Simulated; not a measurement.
# Ag2F6Rb2, a composed functional: a self-consistent calculation at fixed positions

Program: an electronic-structure code (development build), plane waves with its own PAW datasets. The cell is strained, with displaced atoms. It was generated, and needn't be a real material.

## Input

Lengths are in Å, energies in eV and positions fractional. Keys for the starting density, mixing and convergence are left out.

```yaml
crystal:
  lattice:
    - [-3.295926, 3.273129, 4.251792]
    - [3.331993, -3.186023, 4.213483]
    - [3.071939, 2.962036, -4.186411]
  atoms:
    - { symbol: Ag, position: [0.512354, 0.013999, 0.521442] }
    - { symbol: Ag, position: [0.993479, 0.500176, 0.500646] }
    - { symbol: F, position: [0.752552, 0.250389, 0.496633] }
    - { symbol: F, position: [0.254713, 0.773903, 0.504826] }
    - { symbol: Rb, position: [0.253185, 0.25773, 0.008147] }
    - { symbol: Rb, position: [0.743432, 0.736911, 0.975838] }
    - { symbol: F, position: [0.725331, 0.229996, 0.951198] }
    - { symbol: F, position: [0.221885, 0.256112, 0.498589] }
    - { symbol: F, position: [0.273368, 0.782077, 0.047748] }
    - { symbol: F, position: [0.772751, 0.723171, 0.501479] }
kpoints:
  mp_grid: { grid: [4, 4, 4], shift: [0.0, 0.5, 0.0] }
magnetization:
  spin_polarized: false
scf:
  occupations: { method: methfessel_paxton, width: 0.1336 }
  lower_state_search: "off"
hamiltonian:
  pseudopotentials: { kind: paw }
  xc: { exchange: r2scan, correlation: pbe }
basis:
  ecutwfc: 500
```

## Result

- Free energy: -26623.7099 eV per cell, -2662.3710 eV per atom (its zero depends on the PAW datasets)
- Energy extrapolated to zero smearing: -26623.7091 eV per cell
- Valence electrons: 98
- k-points at the start of the run: 32
- Spin: not polarised

Electrons near each atom are the smooth valence density's integral over a sphere (radii in Å: Ag 1.40, F 0.96, Rb 1.40). The spheres may overlap, only waves up to 11 Å⁻¹ are summed, and the values aren't ionic charges.

| Atom | Electrons |
|---|---|
| Ag 1 | 18.35 |
| Ag 2 | 18.01 |
| F 3 | 6.73 |
| F 4 | 6.72 |
| Rb 5 | 7.46 |
| Rb 6 | 7.46 |
| F 7 | 6.79 |
| F 8 | 6.71 |
| F 9 | 6.72 |
| F 10 | 6.73 |

Long-wave Fourier components of the smooth valence density, as the integral over the cell of the density times exp(-iG·r), in electrons:

| h k l | d, Å | Re | Im |
|---|---|---|---|
| 0 1 0 | 5.124 | 0.78 | -1.62 |
| 1 0 -1 | 5.077 | 0.62 | 0.12 |
| 1 0 0 | 5.065 | -0.27 | 1.86 |
| 0 1 -1 | 4.963 | -0.43 | -0.46 |
| 1 -1 0 | 4.626 | -31.9 | -2.72 |
| 0 0 1 | 4.308 | -31.8 | 2.78 |
| 1 1 -1 | 4.232 | 31.1 | 2.22 |
| 1 -1 -1 | 3.196 | 24.3 | 2.74 |
| 2 0 -1 | 3.136 | -23.8 | -0.72 |
| 1 -1 1 | 3.111 | 23.9 | -0.13 |
| 0 2 -1 | 3.109 | -23.6 | 1.33 |
| 1 1 0 | 3.051 | -23.2 | -1.02 |
| 1 1 -2 | 2.988 | -22.7 | -3.61 |
| 2 -1 -1 | 2.768 | -4.18 | 0.30 |

This state isn't known to be the ground state.
